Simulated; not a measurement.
# Tb2As4Cu2, PBE: a self-consistent calculation at fixed positions

Program: an electronic-structure code (development build), plane waves with its own PAW datasets. The cell matches entry 8100825 of the Crystallography Open Database, at 0.982 times its volume per atom.

## Input

Lengths are in Å, energies in eV and positions fractional. Keys for the starting density, mixing and convergence are left out.

```yaml
crystal:
  lattice:
    - [3.87695, 0.0, 0.0]
    - [0.0, 3.87695, 0.0]
    - [0.0, 0.0, 9.839961]
  atoms:
    - { symbol: Tb, position: [0.25, 0.25, 0.23803] }
    - { symbol: Tb, position: [0.75, 0.75, 0.76197] }
    - { symbol: As, position: [0.75, 0.25, 0.0] }
    - { symbol: As, position: [0.25, 0.75, 0.0] }
    - { symbol: As, position: [0.75, 0.75, 0.34006] }
    - { symbol: As, position: [0.25, 0.25, 0.65994] }
    - { symbol: Cu, position: [0.75, 0.25, 0.5] }
    - { symbol: Cu, position: [0.25, 0.75, 0.5] }
kpoints:
  mp_grid: { grid: [5, 5, 2], shift: [0.5, 0.5, 0.0] }
magnetization:
  spin_polarized: false
scf:
  occupations: { method: fermi_dirac }
  lower_state_search: "off"
hamiltonian:
  pseudopotentials: { kind: paw }
  xc: pbe
basis:
  ecutwfc: 420
```

## Result

- Free energy: -52558.5884 eV per cell, -6569.8236 eV per atom (its zero depends on the PAW datasets)
- Energy extrapolated to zero smearing: -52557.8114 eV per cell
- Valence electrons: 136
- k-points at the start of the run: 12
- Spin: not polarised

Electrons near each atom are the smooth valence density's integral over a sphere (radii in Å: Tb 1.40, As 1.40, Cu 1.40). The spheres may overlap, only waves up to 11 Å⁻¹ are summed, and the values aren't ionic charges.

| Atom | Electrons |
|---|---|
| Tb 1 | 16.93 |
| Tb 2 | 16.93 |
| As 3 | 14.06 |
| As 4 | 14.06 |
| As 5 | 14.31 |
| As 6 | 14.31 |
| Cu 7 | 18.72 |
| Cu 8 | 18.72 |

Long-wave Fourier components of the smooth valence density, as its integral over the cell times exp(-iG·r), in electrons:

| h k l | d, Å | Re | Im |
|---|---|---|---|
| 0 0 1 | 9.840 | -20.9 | 0.00 |
| 0 0 2 | 4.920 | 18.2 | 0.00 |
| 0 1 1 | 3.607 | -7.34 | 0.00 |
| 0 1 -1 | 3.607 | 7.34 | 0.00 |
| 1 0 1 | 3.607 | -7.34 | 0.00 |
| 1 0 -1 | 3.607 | 7.34 | 0.00 |
| 0 0 3 | 3.280 | 6.44 | 0.00 |
| 0 1 2 | 3.045 | -21.9 | 0.00 |
| 0 1 -2 | 3.045 | 21.9 | 0.00 |
| 1 0 2 | 3.045 | -21.9 | 0.00 |
| 1 0 -2 | 3.045 | 21.9 | 0.00 |
| 1 1 0 | 2.741 | 6.33 | 0.00 |
| 1 -1 0 | 2.741 | -6.33 | 0.00 |
| 1 1 1 | 2.641 | -0.69 | 0.00 |

This state isn't known to be the ground state.
